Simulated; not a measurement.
# SnI4, r2SCAN: a self-consistent calculation at fixed positions

Program: an electronic-structure code (development build), plane waves with its own PAW datasets. The cell is strained, with displaced atoms. It was generated, and needn't be a real material.

## Input

Lengths are in Å, energies in eV and positions fractional. Keys for the starting density, mixing and convergence are left out.

```yaml
crystal:
  lattice:
    - [5.944803, -0.031315, -0.131373]
    - [-0.031315, 6.274726, -0.14434]
    - [-0.131373, -0.14434, 6.034731]
  atoms:
    - { symbol: Sn, position: [0.96552, 0.984225, 0.018044] }
    - { symbol: I, position: [0.263467, 0.263045, 0.214042] }
    - { symbol: I, position: [0.800587, 0.792987, 0.26486] }
    - { symbol: I, position: [0.248484, 0.751342, 0.762232] }
    - { symbol: I, position: [0.709585, 0.253424, 0.770585] }
kpoints:
  mp_grid: { grid: [3, 3, 3], shift: [0.0, 0.5, 0.5] }
magnetization:
  spin_polarized: false
scf:
  occupations: { method: fermi_dirac }
  lower_state_search: "off"
hamiltonian:
  pseudopotentials: { kind: paw }
  xc: r2scan
basis:
  ecutwfc: 500
```

## Result

- Free energy: -36150.6471 eV per cell, -7230.1294 eV per atom (its zero depends on the PAW datasets)
- Energy extrapolated to zero smearing: -36150.6471 eV per cell
- Valence electrons: 82
- k-points at the start of the run: 14
- Spin: not polarised

Electrons near each atom are the smooth valence density's integral over a sphere (radii in Å: Sn 1.40, I 1.40). The spheres may overlap, only waves up to 11 Å⁻¹ are summed, and the values aren't ionic charges.

| Atom | Electrons |
|---|---|
| Sn 1 | 12.58 |
| I 2 | 15.12 |
| I 3 | 15.38 |
| I 4 | 15.09 |
| I 5 | 15.08 |

Long-wave Fourier components of the smooth valence density, as the integral over the cell of the density times exp(-iG·r), in electrons:

| h k l | d, Å | Re | Im |
|---|---|---|---|
| 0 1 0 | 6.269 | 14.4 | 0.53 |
| 0 0 1 | 6.025 | 16.7 | -0.98 |
| 1 0 0 | 5.940 | 11.3 | 1.18 |
| 0 1 -1 | 4.450 | 9.65 | 0.08 |
| 1 -1 0 | 4.338 | 10.4 | -3.20 |
| 1 0 -1 | 4.327 | 8.39 | 5.99 |
| 1 1 0 | 4.287 | 11.5 | 15.4 |
| 0 1 1 | 4.245 | 9.17 | -7.31 |
| 1 0 1 | 4.140 | 8.94 | -8.16 |
| 1 1 -1 | 3.604 | 3.45 | -39.6 |
| 1 -1 1 | 3.521 | 11.1 | -45.3 |
| 1 -1 -1 | 3.520 | 5.39 | 46.6 |
| 1 1 1 | 3.392 | 14.8 | 43.7 |
| 0 2 0 | 3.135 | -32.0 | 9.39 |

This state isn't known to be the ground state.
